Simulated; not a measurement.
# Pd4S8Tm4, LDA: a self-consistent calculation at fixed positions

Program: an electronic-structure code (development build), plane waves with its own PAW datasets. The cell is a known structure type with other elements put in, then strained and with its atoms displaced. It was generated, and needn't be a real material.

## Input

Lengths are in Å, energies in eV and positions fractional. Keys for the starting density, mixing and convergence are left out.

```yaml
crystal:
  lattice:
    - [13.310871, -0.118561, -0.01861]
    - [-0.035217, 3.87596, 0.04134]
    - [-0.008778, 0.065645, 6.263139]
  atoms:
    - { symbol: Pd, position: [0.445973, 0.235718, 0.385724] }
    - { symbol: Pd, position: [0.058377, 0.733683, 0.891877] }
    - { symbol: Pd, position: [0.946534, 0.251697, 0.10804] }
    - { symbol: Pd, position: [0.554102, 0.758515, 0.601648] }
    - { symbol: S, position: [0.461412, 0.257457, 0.757217] }
    - { symbol: S, position: [0.039021, 0.746989, 0.245463] }
    - { symbol: S, position: [0.956688, 0.266715, 0.729439] }
    - { symbol: S, position: [0.532295, 0.747448, 0.240684] }
    - { symbol: S, position: [0.288637, 0.258433, 0.218015] }
    - { symbol: S, position: [0.207391, 0.746942, 0.726889] }
    - { symbol: S, position: [0.796306, 0.254579, 0.275682] }
    - { symbol: S, position: [0.706237, 0.755733, 0.777694] }
    - { symbol: Tm, position: [0.138576, 0.254673, 0.50078] }
    - { symbol: Tm, position: [0.369666, 0.767059, 0.995932] }
    - { symbol: Tm, position: [0.632365, 0.267119, 0.029759] }
    - { symbol: Tm, position: [0.869211, 0.756727, 0.506364] }
kpoints:
  mp_grid: { grid: [2, 5, 3], shift: [0.0, 0.5, 0.0] }
magnetization:
  spin_polarized: false
scf:
  occupations: { method: fermi_dirac }
  lower_state_search: "off"
hamiltonian:
  pseudopotentials: { kind: paw }
  xc: lda
basis:
  ecutwfc: 420
```

## Result

- Free energy: -85081.7874 eV per cell, -5317.6117 eV per atom (its zero depends on the PAW datasets)
- Energy extrapolated to zero smearing: -85081.0390 eV per cell
- Valence electrons: 212
- k-points at the start of the run: 16
- Spin: not polarised

Electrons near each atom are the smooth valence density's integral over a sphere (radii in Å: Pd 1.40, S 1.32, Tm 1.40). The spheres may overlap, only waves up to 11 Å⁻¹ are summed, and the values aren't ionic charges.

| Atom | Electrons |
|---|---|
| Pd 1 | 17.51 |
| Pd 2 | 17.54 |
| Pd 3 | 17.50 |
| Pd 4 | 17.48 |
| S 5 | 5.46 |
| S 6 | 5.52 |
| S 7 | 5.47 |
| S 8 | 5.61 |
| S 9 | 5.45 |
| S 10 | 5.54 |
| S 11 | 5.51 |
| S 12 | 5.41 |
| Tm 13 | 20.99 |
| Tm 14 | 21.02 |
| Tm 15 | 20.96 |
| Tm 16 | 21.01 |

Long-wave Fourier components of the smooth valence density, as its integral over the cell times exp(-iG·r), in electrons:

| h k l | d, Å | Re | Im |
|---|---|---|---|
| 1 0 0 | 13.309 | -0.71 | -1.19 |
| 2 0 0 | 6.655 | 42.1 | 0.04 |
| 0 0 1 | 6.262 | 0.02 | -3.34 |
| 1 0 -1 | 5.672 | -12.0 | -3.78 |
| 1 0 1 | 5.661 | -7.02 | 2.89 |
| 2 0 -1 | 4.566 | -18.7 | 0.80 |
| 2 0 1 | 4.555 | 20.8 | -1.44 |
| 3 0 0 | 4.436 | -3.17 | 1.41 |
| 0 1 0 | 3.875 | -0.30 | -0.06 |
| 1 -1 0 | 3.738 | -3.22 | -1.37 |
| 1 1 0 | 3.703 | -3.41 | -1.29 |
| 3 0 -1 | 3.624 | 75.5 | -1.50 |
| 3 0 1 | 3.616 | 79.2 | -6.74 |
| 2 -1 0 | 3.375 | 22.3 | 3.77 |

This state isn't known to be the ground state.
